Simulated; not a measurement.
# Ga2Ge2Li2, r2SCAN with spin-orbit coupling: a self-consistent calculation at fixed positions

Program: an electronic-structure code (development build), plane waves with its own PAW datasets. The cell is strained, with displaced atoms. It was generated, and needn't be a real material.

## Input

Lengths are in Å, energies in eV and positions fractional. Keys for the starting density, mixing and convergence are left out.

```yaml
crystal:
  lattice:
    - [4.220677, 0.100074, -0.002824]
    - [-2.023672, 3.678912, 0.002832]
    - [-0.004588, 0.002663, 6.841184]
  atoms:
    - { symbol: Ga, position: [0.313871, 0.680928, 0.055234] }
    - { symbol: Ga, position: [0.663299, 0.358836, 0.54401] }
    - { symbol: Ge, position: [0.315376, 0.66096, 0.432053] }
    - { symbol: Ge, position: [0.700045, 0.36268, 0.934077] }
    - { symbol: Li, position: [0.005698, 0.004322, 0.253908] }
    - { symbol: Li, position: [0.028441, 0.984762, 0.742215] }
kpoints:
  mp_grid: { grid: [5, 5, 3], shift: [0.0, 0.0, 0.5] }
magnetization:
  noncollinear: true
  spin_orbit: true
scf:
  occupations: { method: fermi_dirac }
hamiltonian:
  pseudopotentials: { kind: paw_fr }
  xc: r2scan
basis:
  ecutwfc: 500
```

## Result

- Free energy: -16587.7665 eV per cell, -2764.6277 eV per atom (its zero depends on the PAW datasets)
- Energy extrapolated to zero smearing: -16587.7550 eV per cell
- Valence electrons: 60
- k-points at the start of the run: 38
- Spin: spinor wavefunctions, with every site's spin moment under 0.01 μB

Electrons near each atom are the smooth valence density's integral over a sphere (radii in Å: Ga 1.40, Ge 1.40, Li 1.40). The spheres may overlap, only waves up to 11 Å⁻¹ are summed, and the values aren't ionic charges.

| Atom | Electrons |
|---|---|
| Ga 1 | 12.12 |
| Ga 2 | 12.11 |
| Ge 3 | 13.09 |
| Ge 4 | 13.01 |
| Li 5 | 2.64 |
| Li 6 | 2.59 |

Long-wave Fourier components of the smooth valence density, as the integral over the cell of the density times exp(-iG·r), in electrons:

| h k l | d, Å | Re | Im |
|---|---|---|---|
| 0 0 1 | 6.841 | -0.36 | -0.95 |
| 1 0 0 | 3.746 | -12.9 | -0.74 |
| 0 1 0 | 3.726 | -19.4 | 2.45 |
| 1 -1 0 | 3.599 | -17.7 | -2.88 |
| 0 0 2 | 3.421 | 25.7 | 4.13 |
| 1 0 -1 | 3.287 | 14.7 | 1.05 |
| 1 0 1 | 3.285 | -10.8 | 1.65 |
| 0 1 1 | 3.273 | 12.1 | -0.47 |
| 0 1 -1 | 3.271 | -10.7 | 0.99 |
| 1 -1 -1 | 3.187 | -14.8 | -1.76 |
| 1 -1 1 | 3.183 | 9.53 | 1.16 |
| 1 0 -2 | 2.527 | -12.2 | 1.23 |
| 1 0 2 | 2.525 | -14.6 | 0.51 |
| 0 1 2 | 2.521 | -16.4 | -2.21 |

This state isn't known to be the ground state.
